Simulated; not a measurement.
# AuMg, r2SCANh: a self-consistent calculation at fixed positions

Program: an electronic-structure code (development build), plane waves with its own PAW datasets. The cell is a known structure type with other elements put in, then strained and with its atoms displaced. It was generated, and needn't be a real material.

## Input

Lengths are in Å, energies in eV and positions fractional. Keys for the starting density, mixing and convergence are left out.

```yaml
crystal:
  lattice:
    - [3.268512, -0.012556, 0.01134]
    - [-0.012556, 3.286272, 0.00983]
    - [0.01134, 0.00983, 3.314623]
  atoms:
    - { symbol: Au, position: [0.523201, 0.479409, 0.54758] }
    - { symbol: Mg, position: [0.0022, 0.990127, 0.007447] }
kpoints:
  mp_grid: { grid: [4, 4, 4], shift: [0, 0, 0] }
magnetization:
  spin_polarized: false
scf:
  occupations: { method: fermi_dirac }
hamiltonian:
  pseudopotentials: { kind: paw }
  xc: r2scanh
basis:
  ecutwfc: 500
```

## Result

The hybrid ran on the mesh above. Its free energy and density were then corrected to a 6×6×5 mesh, by adding the change that an r2SCAN run showed between the two meshes.

- Free energy: -15089.8277 eV per cell, -7544.9139 eV per atom (its zero depends on the PAW datasets)
- Valence electrons: 29
- k-points at the start of the run: 36
- Spin: not polarised

Electrons near each atom are the smooth valence density's integral over a sphere (radii in Å: Au 1.40, Mg 1.40). The spheres may overlap, only waves up to 11 Å⁻¹ are summed, and the values aren't ionic charges.

| Atom | Electrons |
|---|---|
| Au 1 | 17.91 |
| Mg 2 | 9.03 |

Long-wave Fourier components of the smooth valence density, as its integral over the cell times exp(-iG·r), in electrons:

| h k l | d, Å | Re | Im |
|---|---|---|---|
| 0 0 1 | 3.314 | -4.78 | 3.44 |
| 0 1 0 | 3.286 | -5.21 | -1.19 |
| 1 0 0 | 3.268 | -5.13 | 1.75 |
| 0 1 1 | 2.341 | 15.1 | -1.41 |
| 1 0 1 | 2.335 | 14.3 | -4.20 |
| 0 1 -1 | 2.327 | 14.3 | 4.35 |
| 1 -1 0 | 2.326 | 14.7 | -2.87 |
| 1 0 -1 | 2.319 | 14.9 | 1.55 |
| 1 1 0 | 2.308 | 15.0 | 0.16 |
| 1 -1 1 | 1.905 | 0.14 | 2.82 |
| 1 -1 -1 | 1.903 | -0.85 | -0.32 |
| 1 1 1 | 1.903 | -0.52 | 2.00 |
| 1 1 -1 | 1.886 | -0.55 | -1.24 |
| 0 0 2 | 1.657 | 9.04 | -3.21 |

This state isn't known to be the ground state.
